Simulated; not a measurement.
# DyNi3B2, a composed functional +U: a self-consistent calculation at fixed positions

Program: an electronic-structure code (development build), plane waves with its own PAW datasets. The cell is a known structure type with other elements put in, then strained and with its atoms displaced. It was generated, and needn't be a real material.

## Input

Lengths are in Å, energies in eV and positions fractional. Keys for the starting density, mixing and convergence are left out.

```yaml
crystal:
  lattice:
    - [4.932003, -0.033101, 0.016736]
    - [-2.494668, 4.400297, -0.097488]
    - [0.010082, -0.061994, 3.076973]
  atoms:
    - { symbol: Dy, position: [0.004947, 0.005126, 0.999275] }
    - { symbol: Ni, position: [0.507101, 0.999821, 0.490526] }
    - { symbol: Ni, position: [0.486292, 0.495558, 0.507182] }
    - { symbol: Ni, position: [0.998927, 0.496558, 0.503823] }
    - { symbol: B, position: [0.324962, 0.658019, 0.998449] }
    - { symbol: B, position: [0.67007, 0.336575, 0.004812] }
kpoints:
  mp_grid: { grid: [4, 4, 6], shift: [0.0, 0.0, 0.5] }
magnetization:
  spin_polarized: false
scf:
  occupations: { method: fermi_dirac }
hamiltonian:
  pseudopotentials: { kind: paw }
  xc: { exchange: r2scan, correlation: pbesol }
  hubbard:
    projectors: all-electron-ortho-atomic
    sites:
      - { species: Dy, l: f, u_eff: 4.37 }
      - { species: Ni, l: d, u_eff: 1.16 }
basis:
  ecutwfc: 500
```

## Result

- Free energy: -28487.4078 eV per cell, -4747.9013 eV per atom (its zero depends on the PAW datasets)
- Energy extrapolated to zero smearing: -28487.3249 eV per cell
- Valence electrons: 80
- k-points at the start of the run: 48
- Spin: not polarised

Electrons near each atom are the smooth valence density's integral over a sphere (radii in Å: Dy 1.40, Ni 1.38, B 1.15). The spheres may overlap, only waves up to 11 Å⁻¹ are summed, and the values aren't ionic charges.

| Atom | Electrons |
|---|---|
| Dy 1 | 17.98 |
| Ni 2 | 18.25 |
| Ni 3 | 18.32 |
| Ni 4 | 18.39 |
| B 5 | 2.97 |
| B 6 | 2.92 |

Eigenvalues of the Hubbard occupation matrices (for one spin):

- Dy 1 4f: 0.01 0.01 0.76 0.99 1.00 1.00 1.00
- Ni 2 3d: 0.80 0.85 0.88 0.93 0.94
- Ni 3 3d: 0.80 0.84 0.88 0.93 0.94
- Ni 4 3d: 0.80 0.84 0.88 0.93 0.94

Long-wave Fourier components of the smooth valence density, as its integral over the cell times exp(-iG·r), in electrons:

| h k l | d, Å | Re | Im |
|---|---|---|---|
| 0 1 0 | 4.381 | -2.24 | -1.31 |
| 1 -1 0 | 4.322 | -2.13 | 1.89 |
| 1 0 0 | 4.274 | -1.94 | -1.06 |
| 0 0 1 | 3.075 | -25.6 | 0.16 |
| 0 1 -1 | 2.566 | 22.6 | 1.81 |
| 1 -1 1 | 2.536 | 22.5 | -0.40 |
| 1 -2 0 | 2.527 | 0.53 | 0.08 |
| 1 0 -1 | 2.513 | 22.3 | -0.47 |
| 1 1 0 | 2.499 | 0.33 | 0.97 |
| 1 0 1 | 2.479 | 22.3 | 0.61 |
| 1 -1 -1 | 2.476 | 22.2 | -2.51 |
| 0 1 1 | 2.470 | 22.1 | -1.29 |
| 2 -1 0 | 2.466 | 0.43 | -3.07 |
| 0 2 0 | 2.190 | 42.8 | 0.49 |

This state isn't known to be the ground state.
